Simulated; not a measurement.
# Au6Ge2Sr2, PBE: a self-consistent calculation at fixed positions

Program: an electronic-structure code (development build), plane waves with its own PAW datasets. The cell is strained, with displaced atoms. It was generated, and needn't be a real material.

## Input

Lengths are in Å, energies in eV and positions fractional. Keys for the starting density, mixing and convergence are left out.

```yaml
crystal:
  lattice:
    - [6.242707, 0.0505, -0.173775]
    - [0.0505, 6.01634, 0.035092]
    - [-0.153236, 0.030944, 5.752702]
  atoms:
    - { symbol: Au, position: [0.976064, 0.506695, 0.491325] }
    - { symbol: Au, position: [0.015027, 0.006837, 0.463735] }
    - { symbol: Au, position: [0.485381, 0.996891, 0.49673] }
    - { symbol: Au, position: [0.524226, 0.514815, 0.508977] }
    - { symbol: Au, position: [0.262389, 0.260774, 0.766399] }
    - { symbol: Au, position: [0.744605, 0.728808, 0.167626] }
    - { symbol: Ge, position: [0.265524, 0.24647, 0.254215] }
    - { symbol: Ge, position: [0.788797, 0.763927, 0.751297] }
    - { symbol: Sr, position: [0.24774, 0.728015, 0.009239] }
    - { symbol: Sr, position: [0.737352, 0.238299, 0.982708] }
kpoints:
  mp_grid: { grid: [3, 3, 3], shift: [0.5, 0.5, 0.0] }
magnetization:
  spin_polarized: false
scf:
  occupations: { method: fermi_dirac }
  lower_state_search: "off"
hamiltonian:
  pseudopotentials: { kind: paw }
  xc: pbe
basis:
  ecutwfc: 420
```

## Result

- Free energy: -94578.6078 eV per cell, -9457.8608 eV per atom (its zero depends on the PAW datasets)
- Energy extrapolated to zero smearing: -94578.5463 eV per cell
- Valence electrons: 162
- k-points at the start of the run: 14
- Spin: not polarised

Electrons near each atom are the smooth valence density's integral over a sphere (radii in Å: Au 1.40, Ge 1.40, Sr 1.40). The spheres may overlap, only waves up to 11 Å⁻¹ are summed, and the values aren't ionic charges.

| Atom | Electrons |
|---|---|
| Au 1 | 17.97 |
| Au 2 | 17.91 |
| Au 3 | 17.97 |
| Au 4 | 17.93 |
| Au 5 | 17.97 |
| Au 6 | 18.01 |
| Ge 7 | 13.14 |
| Ge 8 | 13.21 |
| Sr 9 | 8.05 |
| Sr 10 | 8.04 |

Long-wave Fourier components of the smooth valence density, as its integral over the cell times exp(-iG·r), in electrons:

| h k l | d, Å | Re | Im |
|---|---|---|---|
| 1 0 0 | 6.235 | -0.60 | 1.64 |
| 0 1 0 | 6.015 | -2.43 | 1.65 |
| 0 0 1 | 5.746 | -40.5 | -1.55 |
| 1 1 0 | 4.366 | -39.3 | -2.65 |
| 1 0 -1 | 4.345 | -4.17 | 6.03 |
| 1 -1 0 | 4.293 | 39.6 | -9.54 |
| 0 1 1 | 4.180 | 4.27 | 2.30 |
| 0 1 -1 | 4.130 | -6.62 | 6.47 |
| 1 0 1 | 4.115 | 3.20 | 2.80 |
| 1 1 -1 | 3.527 | 10.6 | 10.9 |
| 1 -1 -1 | 3.518 | -2.05 | 4.77 |
| 1 1 1 | 3.428 | -3.23 | 6.37 |
| 1 -1 1 | 3.366 | -3.45 | 4.92 |
| 2 0 0 | 3.118 | -5.02 | 6.61 |

This state isn't known to be the ground state.
